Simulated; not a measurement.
# DyO6C3H3, r2SCAN: a self-consistent calculation at fixed positions

Program: an electronic-structure code (development build), plane waves with its own PAW datasets. The cell is strained, with displaced atoms. It was generated, and needn't be a real material.

## Input

Lengths are in Å, energies in eV and positions fractional. Keys for the starting density, mixing and convergence are left out.

```yaml
crystal:
  lattice:
    - [5.23021, 2.999796, 1.339583]
    - [-5.240184, 3.018729, 1.335812]
    - [0.01141, -6.004638, 1.306077]
  atoms:
    - { symbol: Dy, position: [0.053129, 0.035209, 0.044091] }
    - { symbol: O, position: [0.204021, 0.206776, 0.805775] }
    - { symbol: O, position: [0.802725, 0.17891, 0.169251] }
    - { symbol: O, position: [0.172211, 0.774223, 0.155267] }
    - { symbol: O, position: [0.49745, 0.492285, 0.758645] }
    - { symbol: O, position: [0.716362, 0.496814, 0.479704] }
    - { symbol: O, position: [0.467152, 0.707074, 0.45838] }
    - { symbol: C, position: [0.479749, 0.482899, 0.934062] }
    - { symbol: C, position: [0.908237, 0.460593, 0.460169] }
    - { symbol: C, position: [0.47937, 0.937426, 0.481126] }
    - { symbol: H, position: [0.687896, 0.682716, 0.196399] }
    - { symbol: H, position: [0.250221, 0.720162, 0.720131] }
    - { symbol: H, position: [0.686281, 0.215256, 0.672623] }
kpoints:
  mp_grid: { grid: [5, 5, 5], shift: [0.0, 0.0, 0.5] }
magnetization:
  spin_polarized: false
scf:
  occupations: { method: cold, width: 0.0735 }
  lower_state_search: standard
hamiltonian:
  pseudopotentials: { kind: paw }
  xc: r2scan
basis:
  ecutwfc: 500
```

## Result

- Free energy: -14827.7668 eV per cell, -1140.5974 eV per atom (its zero depends on the PAW datasets)
- Energy extrapolated to zero smearing: -14827.7500 eV per cell
- Valence electrons: 71
- k-points at the start of the run: 63
- Spin: not polarised

Electrons near each atom are the smooth valence density's integral over a sphere (radii in Å: Dy 1.40, O 0.95, C 1.06, H 0.66). The spheres may overlap, only waves up to 11 Å⁻¹ are summed, and the values aren't ionic charges.

| Atom | Electrons |
|---|---|
| Dy 1 | 17.71 |
| O 2 | 5.98 |
| O 3 | 5.76 |
| O 4 | 5.80 |
| O 5 | 6.20 |
| O 6 | 5.89 |
| O 7 | 5.86 |
| C 8 | 6.21 |
| C 9 | 4.57 |
| C 10 | 4.81 |
| H 11 | 1.09 |
| H 12 | 0.70 |
| H 13 | 0.96 |

Long-wave Fourier components of the smooth valence density, as its integral over the cell times exp(-iG·r), in electrons:

| h k l | d, Å | Re | Im |
|---|---|---|---|
| 1 -1 0 | 5.235 | 16.9 | -1.39 |
| 0 1 -1 | 5.220 | 14.6 | 0.72 |
| 1 0 -1 | 5.204 | 15.7 | -1.05 |
| 0 1 0 | 3.649 | 3.95 | -2.24 |
| 1 0 0 | 3.649 | 4.52 | -4.07 |
| 0 0 1 | 3.633 | 8.32 | -3.82 |
| 1 -2 1 | 3.023 | -0.59 | -2.46 |
| 2 -1 -1 | 3.013 | -2.39 | -1.98 |
| 1 1 -2 | 3.005 | 0.68 | -0.40 |
| 1 1 -1 | 2.994 | 16.6 | 11.5 |
| 1 -1 1 | 2.987 | 16.1 | 9.27 |
| 1 -1 -1 | 2.982 | 14.8 | -11.5 |
| 2 -2 0 | 2.618 | 19.1 | -3.62 |
| 0 2 -2 | 2.610 | 19.2 | -1.44 |

This state isn't known to be the ground state.
